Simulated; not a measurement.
# OH, r2SCAN: a self-consistent calculation at fixed positions

Program: an electronic-structure code (development build), plane waves with its own PAW datasets. The system is an isolated atom, molecule or cluster in a periodic box.

## Input

Lengths are in Å, energies in eV and positions fractional. Keys for the starting density, mixing and convergence are left out.

```yaml
crystal:
  lattice:
    - [10.78472, 0.0, 0.0]
    - [0.0, 11.73133, 0.0]
    - [0.0, 0.0, 10.843247]
  atoms:
    - { symbol: O, position: [0.483272688, 0.536415616, 0.485533235], spin: 1.0 }
    - { symbol: H, position: [0.516727312, 0.463584384, 0.514466765] }
kpoints:
  mp_grid: { grid: [1, 1, 1], shift: [0.0, 0.0, 0.0] }
magnetization:
  spin_polarized: true
scf:
  occupations: { method: fermi_dirac, width: 0.0599 }
hamiltonian:
  pseudopotentials: { kind: paw }
  xc: r2scan
basis:
  ecutwfc: 500
```

## Result

- Free energy: -581.4715 eV per cell, -290.7358 eV per atom (its zero depends on the PAW datasets)
- Energy extrapolated to zero smearing: -581.4715 eV per cell
- Valence electrons: 7
- k-points at the start of the run: 1
- Spin: collinear
- Total spin moment of the cell: about 1.0 μB

Electrons near each atom are the smooth valence density's integral over a sphere (radii in Å: O 0.95, H 0.66). The spheres may overlap, only waves up to 11 Å⁻¹ are summed, and the values aren't ionic charges. The spin moments are the program's own, from other spheres that don't overlap.

| Atom | Electrons | Spin moment, μB |
|---|---|---|
| O 1 | 5.50 | 0.33 |
| H 2 | 1.03 | -0.01 |

Long-wave Fourier components of the smooth valence density, as its integral over the cell times exp(-iG·r), in electrons:

| h k l | d, Å | Re | Im |
|---|---|---|---|
| 0 1 0 | 11.731 | -6.65 | 1.26 |
| 0 0 1 | 10.843 | -6.78 | -0.50 |
| 1 0 0 | 10.785 | -6.74 | -0.58 |
| 0 1 1 | 7.963 | 6.58 | -0.74 |
| 0 1 -1 | 7.963 | 6.30 | -1.69 |
| 1 1 0 | 7.939 | 6.53 | -0.66 |
| 1 -1 0 | 7.939 | 6.26 | 1.76 |
| 1 0 1 | 7.647 | 6.45 | 1.04 |
| 1 0 -1 | 7.647 | 6.60 | 0.08 |
| 1 1 1 | 6.406 | -6.40 | 0.17 |
| 1 1 -1 | 6.406 | -6.27 | 1.11 |
| 1 -1 1 | 6.406 | -5.86 | -2.15 |
| 1 -1 -1 | 6.406 | -6.28 | -1.26 |
| 0 2 0 | 5.866 | 5.68 | -2.26 |

This state isn't known to be the ground state.
